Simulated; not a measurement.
# In4As4CaYb, r2SCAN: a self-consistent calculation at fixed positions

Program: an electronic-structure code (development build), plane waves with its own PAW datasets. The cell is a crystal's, with a point defect. It was generated, and needn't be a real material.

## Input

Lengths are in Å, energies in eV and positions fractional. Keys for the starting density, mixing and convergence are left out.

```yaml
crystal:
  lattice:
    - [4.050756, 0.004159, 0.033084]
    - [-2.021776, 3.463505, -0.037684]
    - [0.141375, -0.104319, 17.604262]
  atoms:
    - { symbol: In, position: [0.322615, 0.648459, 0.17468] }
    - { symbol: In, position: [0.703967, 0.376996, 0.661503] }
    - { symbol: In, position: [0.341356, 0.740378, 0.332646] }
    - { symbol: In, position: [0.654979, 0.361925, 0.829159] }
    - { symbol: As, position: [0.288774, 0.612559, 0.600502] }
    - { symbol: As, position: [0.659701, 0.329607, 0.095561] }
    - { symbol: As, position: [0.333398, 0.669664, 0.906385] }
    - { symbol: As, position: [0.671708, 0.294712, 0.403716] }
    - { symbol: Ca, position: [0.922397, 0.934741, 0.000179] }
    - { symbol: Yb, position: [0.963259, 0.987667, 0.497898] }
kpoints:
  mp_grid: { grid: [5, 5, 1], shift: [0.5, 0.5, 0.0] }
magnetization:
  spin_polarized: false
scf:
  occupations: { method: fermi_dirac }
  lower_state_search: standard
hamiltonian:
  pseudopotentials: { kind: paw }
  xc: r2scan
basis:
  ecutwfc: 500
```

## Result

- Free energy: -57538.6665 eV per cell, -5753.8667 eV per atom (its zero depends on the PAW datasets)
- Energy extrapolated to zero smearing: -57538.6353 eV per cell
- Valence electrons: 146
- k-points at the start of the run: 13
- Spin: not polarised

Electrons near each atom are the smooth valence density's integral over a sphere (radii in Å: In 1.40, As 1.40, Ca 1.40, Yb 1.40). The spheres may overlap, only waves up to 11 Å⁻¹ are summed, and the values aren't ionic charges.

| Atom | Electrons |
|---|---|
| In 1 | 11.45 |
| In 2 | 11.63 |
| In 3 | 11.62 |
| In 4 | 11.44 |
| As 5 | 14.47 |
| As 6 | 14.26 |
| As 7 | 14.30 |
| As 8 | 14.48 |
| Ca 9 | 8.59 |
| Yb 10 | 22.14 |

Long-wave Fourier components of the smooth valence density, as its integral over the cell times exp(-iG·r), in electrons:

| h k l | d, Å | Re | Im |
|---|---|---|---|
| 0 0 1 | 17.602 | -14.6 | -0.53 |
| 0 0 2 | 8.801 | 26.7 | 0.12 |
| 0 0 3 | 5.867 | -11.1 | 0.89 |
| 0 0 4 | 4.400 | -27.8 | 2.05 |
| 0 0 5 | 3.520 | -7.64 | -3.35 |
| 1 0 0 | 3.500 | -12.3 | 6.21 |
| 1 -1 0 | 3.494 | -17.2 | 2.12 |
| 0 1 0 | 3.465 | -15.9 | 3.23 |
| 1 -1 1 | 3.440 | -3.75 | 2.21 |
| 1 0 1 | 3.438 | -18.6 | 0.90 |
| 1 0 -1 | 3.428 | -11.8 | -4.10 |
| 1 -1 -1 | 3.414 | -10.9 | -8.18 |
| 0 1 -1 | 3.408 | -15.8 | 11.5 |
| 0 1 1 | 3.392 | -10.0 | -5.24 |

This state isn't known to be the ground state.
